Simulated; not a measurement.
# Ir4Si4Nb4, r2SCAN: a self-consistent calculation at fixed positions

Program: an electronic-structure code (development build), plane waves with its own PAW datasets. The cell is a known structure type with other elements put in, then strained and with its atoms displaced. It was generated, and needn't be a real material.

## Input

Lengths are in Å, energies in eV and positions fractional. Keys for the starting density, mixing and convergence are left out.

```yaml
crystal:
  lattice:
    - [6.377302, -0.022327, 0.125757]
    - [-0.013107, 3.760673, 0.082147]
    - [0.143646, 0.159839, 7.422606]
  atoms:
    - { symbol: Ir, position: [0.198347, 0.193067, 0.531792] }
    - { symbol: Ir, position: [0.369282, 0.786065, 0.04086] }
    - { symbol: Ir, position: [0.654813, 0.233002, 0.949028] }
    - { symbol: Ir, position: [0.884212, 0.718964, 0.402874] }
    - { symbol: Si, position: [0.787591, 0.296376, 0.638854] }
    - { symbol: Si, position: [0.713949, 0.713021, 0.136557] }
    - { symbol: Si, position: [0.271047, 0.270676, 0.857571] }
    - { symbol: Si, position: [0.256329, 0.757832, 0.365218] }
    - { symbol: Nb, position: [0.99392, 0.186366, 0.184698] }
    - { symbol: Nb, position: [0.484163, 0.75766, 0.666559] }
    - { symbol: Nb, position: [0.529413, 0.278402, 0.299195] }
    - { symbol: Nb, position: [0.953284, 0.764772, 0.796771] }
kpoints:
  mp_grid: { grid: [3, 5, 3], shift: [0.0, 0.0, 0.5] }
magnetization:
  spin_polarized: false
scf:
  occupations: { method: fermi_dirac }
  lower_state_search: "off"
hamiltonian:
  pseudopotentials: { kind: paw }
  xc: r2scan
basis:
  ecutwfc: 500
```

## Result

- Free energy: -68611.7974 eV per cell, -5717.6498 eV per atom (its zero depends on the PAW datasets)
- Energy extrapolated to zero smearing: -68611.7035 eV per cell
- Valence electrons: 136
- k-points at the start of the run: 23
- Spin: not polarised

Electrons near each atom are the smooth valence density's integral over a sphere (radii in Å: Ir 1.40, Si 1.40, Nb 1.40). The spheres may overlap, only waves up to 11 Å⁻¹ are summed, and the values aren't ionic charges.

| Atom | Electrons |
|---|---|
| Ir 1 | 16.54 |
| Ir 2 | 16.46 |
| Ir 3 | 16.53 |
| Ir 4 | 16.53 |
| Si 5 | 4.06 |
| Si 6 | 4.75 |
| Si 7 | 3.97 |
| Si 8 | 4.64 |
| Nb 9 | 11.50 |
| Nb 10 | 11.38 |
| Nb 11 | 11.65 |
| Nb 12 | 11.40 |

Long-wave Fourier components of the smooth valence density, as the integral over the cell of the density times exp(-iG·r), in electrons:

| h k l | d, Å | Re | Im |
|---|---|---|---|
| 0 0 1 | 7.413 | 0.40 | -5.27 |
| 1 0 0 | 6.373 | -3.45 | 1.60 |
| 1 0 1 | 4.930 | -13.5 | 3.85 |
| 1 0 -1 | 4.742 | -17.1 | 10.9 |
| 0 1 0 | 3.758 | 7.73 | 1.14 |
| 0 0 2 | 3.707 | 10.3 | 3.95 |
| 0 1 1 | 3.412 | -5.63 | 0.17 |
| 0 1 -1 | 3.295 | 11.4 | -1.94 |
| 1 0 2 | 3.260 | -23.6 | -2.82 |
| 1 -1 0 | 3.249 | 1.71 | -9.59 |
| 1 1 0 | 3.225 | 2.01 | -3.21 |
| 2 0 0 | 3.187 | 10.2 | 8.79 |
| 1 0 -2 | 3.151 | 10.3 | -15.7 |
| 1 1 1 | 3.022 | 24.4 | -1.54 |

This state isn't known to be the ground state.
